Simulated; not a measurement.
# Zn6Sm2Si3, PBE: a self-consistent calculation at fixed positions

Program: an electronic-structure code (development build), plane waves with its own PAW datasets. The cell is a known structure type with other elements put in, then strained and with its atoms displaced. It was generated, and needn't be a real material.

## Input

Lengths are in Å, energies in eV and positions fractional. Keys for the starting density, mixing and convergence are left out.

```yaml
crystal:
  lattice:
    - [7.733285, 0.015019, -0.024854]
    - [-3.853635, 6.699684, 0.005981]
    - [-0.013282, -0.003977, 4.140674]
  atoms:
    - { symbol: Zn, position: [0.181113, 0.003294, 0.017927] }
    - { symbol: Zn, position: [0.797873, 0.809207, 0.991138] }
    - { symbol: Zn, position: [0.008115, 0.189901, 0.019522] }
    - { symbol: Sm, position: [0.354684, 0.680836, 0.982677] }
    - { symbol: Sm, position: [0.658616, 0.32618, 0.013233] }
    - { symbol: Si, position: [0.387387, 0.993131, 0.492307] }
    - { symbol: Si, position: [0.628504, 0.615759, 0.506737] }
    - { symbol: Si, position: [0.007018, 0.378296, 0.464009] }
    - { symbol: Zn, position: [0.729473, 0.022273, 0.485794] }
    - { symbol: Zn, position: [0.303124, 0.303492, 0.507237] }
    - { symbol: Zn, position: [0.022487, 0.733695, 0.493065] }
kpoints:
  mp_grid: { grid: [3, 3, 4], shift: [0.5, 0.0, 0.0] }
magnetization:
  spin_polarized: false
scf:
  occupations: { method: fermi_dirac }
  lower_state_search: "off"
hamiltonian:
  pseudopotentials: { kind: paw }
  xc: pbe
basis:
  ecutwfc: 420
```

## Result

- Free energy: -38305.1794 eV per cell, -3482.2890 eV per atom (its zero depends on the PAW datasets)
- Energy extrapolated to zero smearing: -38304.3472 eV per cell
- Valence electrons: 116
- k-points at the start of the run: 19
- Spin: not polarised

Electrons near each atom are the smooth valence density's integral over a sphere (radii in Å: Zn 1.40, Sm 1.40, Si 1.40). The spheres may overlap, only waves up to 11 Å⁻¹ are summed, and the values aren't ionic charges.

| Atom | Electrons |
|---|---|
| Zn 1 | 11.38 |
| Zn 2 | 11.42 |
| Zn 3 | 11.45 |
| Sm 4 | 13.65 |
| Sm 5 | 13.65 |
| Si 6 | 3.32 |
| Si 7 | 3.34 |
| Si 8 | 3.33 |
| Zn 9 | 11.22 |
| Zn 10 | 11.20 |
| Zn 11 | 11.18 |

Long-wave Fourier components of the smooth valence density, as its integral over the cell times exp(-iG·r), in electrons:

| h k l | d, Å | Re | Im |
|---|---|---|---|
| 1 0 0 | 6.711 | 7.43 | -0.33 |
| 0 1 0 | 6.707 | 11.6 | -0.87 |
| 1 -1 0 | 6.688 | 11.2 | 1.20 |
| 0 0 1 | 4.141 | 15.9 | -2.81 |
| 1 1 0 | 3.877 | 10.8 | 7.29 |
| 2 -1 0 | 3.867 | 4.21 | -7.69 |
| 1 -2 0 | 3.864 | 4.23 | 6.64 |
| 1 0 -1 | 3.534 | -1.03 | 3.75 |
| 1 -1 -1 | 3.528 | 4.73 | 0.32 |
| 0 1 -1 | 3.526 | 5.66 | 2.92 |
| 0 1 1 | 3.520 | -0.12 | -1.28 |
| 1 0 1 | 3.514 | 1.21 | -1.06 |
| 1 -1 1 | 3.513 | 2.71 | 1.58 |
| 2 0 0 | 3.355 | -16.0 | -1.52 |

This state isn't known to be the ground state.
